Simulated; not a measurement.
# I2F6Co, HSE06: a self-consistent calculation at fixed positions

Program: an electronic-structure code (development build), plane waves with its own PAW datasets. The cell is a known structure type with other elements put in, at an estimated volume. It was generated, and needn't be a real material.

## Input

Lengths are in Å, energies in eV and positions fractional. Keys for the starting density, mixing and convergence are left out.

```yaml
crystal:
  lattice:
    - [0.0, 4.519956, 4.519956]
    - [4.519956, 0.0, 4.519956]
    - [4.519956, 4.519956, 0.0]
  atoms:
    - { symbol: I, position: [0.25, 0.25, 0.25] }
    - { symbol: I, position: [0.75, 0.75, 0.75] }
    - { symbol: F, position: [0.805, 0.195, 0.195] }
    - { symbol: F, position: [0.195, 0.805, 0.195] }
    - { symbol: F, position: [0.195, 0.805, 0.805] }
    - { symbol: F, position: [0.805, 0.195, 0.805] }
    - { symbol: F, position: [0.195, 0.195, 0.805] }
    - { symbol: F, position: [0.805, 0.805, 0.195] }
    - { symbol: Co, position: [0.0, 0.0, 0.0] }
kpoints:
  mp_grid: { grid: [2, 2, 2], shift: [0, 0, 0] }
magnetization:
  spin_polarized: false
scf:
  occupations: { method: gaussian, width: 0.0164 }
hamiltonian:
  pseudopotentials: { kind: paw }
  xc: hse06
basis:
  ecutwfc: 420
```

## Result

The hybrid ran on the mesh above. Its free energy and density were then corrected to a 4×4×4 mesh, by adding the change that a PBE run showed between the two meshes.

- Free energy: -24996.5428 eV per cell, -2777.3936 eV per atom (its zero depends on the PAW datasets)
- Valence electrons: 93
- k-points at the start of the run: 3
- Spin: not polarised

Electrons near each atom are the smooth valence density's integral over a sphere (radii in Å: I 1.40, F 0.96, Co 1.39). The spheres may overlap, only waves up to 11 Å⁻¹ are summed, and the values aren't ionic charges.

| Atom | Electrons |
|---|---|
| I 1 | 14.58 |
| I 2 | 14.58 |
| F 3 | 6.69 |
| F 4 | 6.69 |
| F 5 | 6.69 |
| F 6 | 6.69 |
| F 7 | 6.69 |
| F 8 | 6.69 |
| Co 9 | 19.35 |

Long-wave Fourier components of the smooth valence density, as its integral over the cell times exp(-iG·r), in electrons:

| h k l | d, Å | Re | Im |
|---|---|---|---|
| 0 0 1 | 5.219 | 28.0 | 0.00 |
| 0 1 0 | 5.219 | 28.0 | 0.00 |
| 1 0 0 | 5.219 | 28.0 | 0.00 |
| 1 1 1 | 5.219 | 28.0 | 0.00 |
| 0 1 1 | 4.520 | 4.13 | 0.00 |
| 1 0 1 | 4.520 | 4.13 | 0.00 |
| 1 1 0 | 4.520 | 4.13 | 0.00 |
| 0 1 -1 | 3.196 | 27.4 | 0.00 |
| 1 0 -1 | 3.196 | 27.4 | 0.00 |
| 1 1 2 | 3.196 | 27.4 | 0.00 |
| 1 -1 0 | 3.196 | 27.4 | 0.00 |
| 1 2 1 | 3.196 | 27.4 | 0.00 |
| 2 1 1 | 3.196 | 27.4 | 0.00 |
| 0 1 2 | 2.726 | 9.73 | 0.00 |

This state isn't known to be the ground state.
